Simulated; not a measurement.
# B2Os3Lu, r2SCAN0: a self-consistent calculation at fixed positions

Program: an electronic-structure code (development build), plane waves with its own PAW datasets. The cell is strained, with displaced atoms. It was generated, and needn't be a real material.

## Input

Lengths are in Å, energies in eV and positions fractional. Keys for the starting density, mixing and convergence are left out.

```yaml
crystal:
  lattice:
    - [5.576754, -0.168978, -0.026917]
    - [-2.934716, 4.666614, 0.002308]
    - [-0.015119, -0.007232, 3.137819]
  atoms:
    - { symbol: B, position: [0.312026, 0.646743, 0.014096] }
    - { symbol: B, position: [0.657609, 0.337206, 0.979854] }
    - { symbol: Os, position: [0.516097, 0.031299, 0.543895] }
    - { symbol: Os, position: [0.503173, 0.497369, 0.499487] }
    - { symbol: Os, position: [0.993994, 0.511681, 0.517367] }
    - { symbol: Lu, position: [0.009209, 0.004398, 0.005504] }
kpoints:
  mp_grid: { grid: [2, 2, 4], shift: [0, 0, 0] }
magnetization:
  spin_polarized: false
scf:
  occupations: { method: fermi_dirac }
hamiltonian:
  pseudopotentials: { kind: paw }
  xc: r2scan0
basis:
  ecutwfc: 500
```

## Result

The hybrid ran on the mesh above. Its free energy and density were then corrected to a 4×4×6 mesh, by adding the change that an r2SCAN run showed between the two meshes.

- Free energy: -49234.5110 eV per cell, -8205.7518 eV per atom (its zero depends on the PAW datasets)
- Valence electrons: 79
- k-points at the start of the run: 12
- Spin: not polarised

Electrons near each atom are the smooth valence density's integral over a sphere (radii in Å: B 1.15, Os 1.40, Lu 1.40). The spheres may overlap, only waves up to 11 Å⁻¹ are summed, and the values aren't ionic charges.

| Atom | Electrons |
|---|---|
| B 1 | 3.07 |
| B 2 | 3.52 |
| Os 3 | 15.35 |
| Os 4 | 15.24 |
| Os 5 | 15.35 |
| Lu 6 | 22.88 |

Long-wave Fourier components of the smooth valence density, as its integral over the cell times exp(-iG·r), in electrons:

| h k l | d, Å | Re | Im |
|---|---|---|---|
| 1 -1 0 | 4.894 | 6.53 | -3.88 |
| 1 0 0 | 4.631 | 6.40 | 0.59 |
| 0 1 0 | 4.575 | 5.77 | -2.44 |
| 0 0 1 | 3.138 | -7.58 | 3.10 |
| 2 -1 0 | 2.784 | 10.2 | -1.92 |
| 1 -2 0 | 2.748 | 10.3 | -0.57 |
| 1 -1 -1 | 2.648 | 21.7 | 4.98 |
| 1 -1 1 | 2.634 | 22.7 | -2.27 |
| 1 0 -1 | 2.611 | 22.6 | -0.36 |
| 1 1 0 | 2.608 | 10.1 | 1.59 |
| 0 1 -1 | 2.594 | 21.9 | -0.18 |
| 1 0 1 | 2.585 | 21.4 | -3.98 |
| 0 1 1 | 2.582 | 22.9 | 1.20 |
| 2 -2 0 | 2.447 | 34.9 | 1.41 |

This state isn't known to be the ground state.
